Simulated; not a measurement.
# Rh4Se3O4, PBE: a self-consistent calculation at fixed positions

Program: an electronic-structure code (development build), plane waves with its own PAW datasets. The cell is a known structure type with other elements put in, at an estimated volume. It was generated, and needn't be a real material.

## Input

Lengths are in Å, energies in eV and positions fractional. Keys for the starting density, mixing and convergence are left out.

```yaml
crystal:
  lattice:
    - [-7.63458, 0.0, 0.0]
    - [0.0, -3.630185, 0.0]
    - [0.0, 1.815092, 5.8146]
  atoms:
    - { symbol: Rh, position: [0.0, 0.0, 0.0] }
    - { symbol: Rh, position: [0.5, 0.01879, 0.03758] }
    - { symbol: Rh, position: [0.76387, 0.68561, 0.37122] }
    - { symbol: Rh, position: [0.23613, 0.68561, 0.37122] }
    - { symbol: Se, position: [0.64453, 0.35772, 0.71544] }
    - { symbol: Se, position: [0.35547, 0.35772, 0.71544] }
    - { symbol: Se, position: [0.0, 0.31172, 0.62344] }
    - { symbol: O, position: [0.7554, 0.0877, 0.1754] }
    - { symbol: O, position: [0.2446, 0.0877, 0.1754] }
    - { symbol: O, position: [0.0, 0.5861, 0.1722] }
    - { symbol: O, position: [0.5, 0.6179, 0.2358] }
kpoints:
  mp_grid: { grid: [3, 5, 3], shift: [0.5, 0.5, 0.5] }
magnetization:
  spin_polarized: false
scf:
  occupations: { method: cold, width: 0.0231 }
  lower_state_search: "off"
hamiltonian:
  pseudopotentials: { kind: paw }
  xc: pbe
basis:
  ecutwfc: 420
```

## Result

- Free energy: -44278.2096 eV per cell, -4025.2918 eV per atom (its zero depends on the PAW datasets)
- Energy extrapolated to zero smearing: -44278.2095 eV per cell
- Valence electrons: 140
- k-points at the start of the run: 16
- Spin: not polarised

Electrons near each atom are the smooth valence density's integral over a sphere (radii in Å: Rh 1.40, Se 1.40, O 0.95). The spheres may overlap, only waves up to 11 Å⁻¹ are summed, and the values aren't ionic charges.

| Atom | Electrons |
|---|---|
| Rh 1 | 16.16 |
| Rh 2 | 16.15 |
| Rh 3 | 16.06 |
| Rh 4 | 16.06 |
| Se 5 | 15.11 |
| Se 6 | 15.11 |
| Se 7 | 14.86 |
| O 8 | 5.56 |
| O 9 | 5.56 |
| O 10 | 5.58 |
| O 11 | 5.53 |

Long-wave Fourier components of the smooth valence density, as its integral over the cell times exp(-iG·r), in electrons:

| h k l | d, Å | Re | Im |
|---|---|---|---|
| 1 0 0 | 7.635 | -0.32 | 0.00 |
| 0 0 1 | 5.815 | 0.57 | -7.45 |
| 1 0 1 | 4.626 | -5.08 | -4.87 |
| 1 0 -1 | 4.626 | -5.08 | 4.87 |
| 2 0 0 | 3.817 | 6.70 | 0.00 |
| 0 1 0 | 3.465 | -4.35 | -8.11 |
| 0 1 -1 | 3.465 | -4.35 | 8.11 |
| 2 0 1 | 3.191 | 28.8 | 15.4 |
| 2 0 -1 | 3.191 | 28.8 | -15.4 |
| 1 1 0 | 3.155 | 3.43 | 2.54 |
| 1 1 -1 | 3.155 | 3.43 | -2.54 |
| 1 -1 0 | 3.155 | 3.43 | -2.54 |
| 1 -1 1 | 3.155 | 3.43 | 2.54 |
| 0 0 2 | 2.907 | -12.0 | -14.7 |

This state isn't known to be the ground state.
